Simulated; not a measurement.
# NaScTe2, r2SCAN: a self-consistent calculation at fixed positions

Program: an electronic-structure code (development build), plane waves with its own PAW datasets. The cell is a known structure type with other elements put in, at an estimated volume, with no exact symmetry. It was generated, and needn't be a real material.

## Input

Lengths are in Å, energies in eV and positions fractional. Keys for the starting density, mixing and convergence are left out.

```yaml
crystal:
  lattice:
    - [4.11366014, 0.00933846, -0.00119754]
    - [-2.04874291, 3.54987548, 0.00885267]
    - [-2.05626564, 1.19713543, 7.40208467]
  atoms:
    - { symbol: Na, position: [0.049274, 0.885868, 0.973731] }
    - { symbol: Sc, position: [0.540501, 0.551637, 0.476586] }
    - { symbol: Te, position: [0.260141, 0.68513, 0.728362] }
    - { symbol: Te, position: [0.699335, 0.275128, 0.284974] }
kpoints:
  mp_grid: { grid: [5, 5, 3], shift: [0.0, 0.5, 0.5] }
magnetization:
  spin_polarized: false
scf:
  occupations: { method: gaussian, width: 0.0941 }
  lower_state_search: "off"
hamiltonian:
  pseudopotentials: { kind: paw }
  xc: r2scan
basis:
  ecutwfc: 500
```

## Result

- Free energy: -17623.3102 eV per cell, -4405.8275 eV per atom (its zero depends on the PAW datasets)
- Energy extrapolated to zero smearing: -17623.3102 eV per cell
- Valence electrons: 52
- k-points at the start of the run: 38
- Spin: not polarised

Electrons near each atom are the smooth valence density's integral over a sphere (radii in Å: Na 1.40, Sc 1.40, Te 1.40). The spheres may overlap, only waves up to 11 Å⁻¹ are summed, and the values aren't ionic charges.

| Atom | Electrons |
|---|---|
| Na 1 | 8.32 |
| Sc 2 | 9.61 |
| Te 3 | 14.29 |
| Te 4 | 14.40 |

Long-wave Fourier components of the smooth valence density, as its integral over the cell times exp(-iG·r), in electrons:

| h k l | d, Å | Re | Im |
|---|---|---|---|
| 0 0 1 | 7.399 | -6.53 | 0.22 |
| 0 0 2 | 3.699 | -7.05 | 6.20 |
| 1 0 0 | 3.523 | -4.22 | -0.86 |
| 1 -1 -1 | 3.510 | 8.58 | -5.41 |
| 0 1 0 | 3.507 | -7.34 | 6.14 |
| 1 0 -1 | 3.395 | -6.70 | -9.22 |
| 0 1 1 | 3.390 | -7.45 | 2.62 |
| 1 -1 0 | 3.381 | -8.14 | -5.54 |
| 1 0 1 | 3.003 | 31.7 | -0.02 |
| 1 -1 -2 | 2.996 | 20.1 | -6.75 |
| 0 1 -1 | 2.987 | 29.7 | 3.74 |
| 0 1 2 | 2.781 | 7.81 | 6.22 |
| 1 0 -2 | 2.778 | 9.09 | 1.15 |
| 1 -1 1 | 2.770 | -6.64 | -5.93 |

This state isn't known to be the ground state.
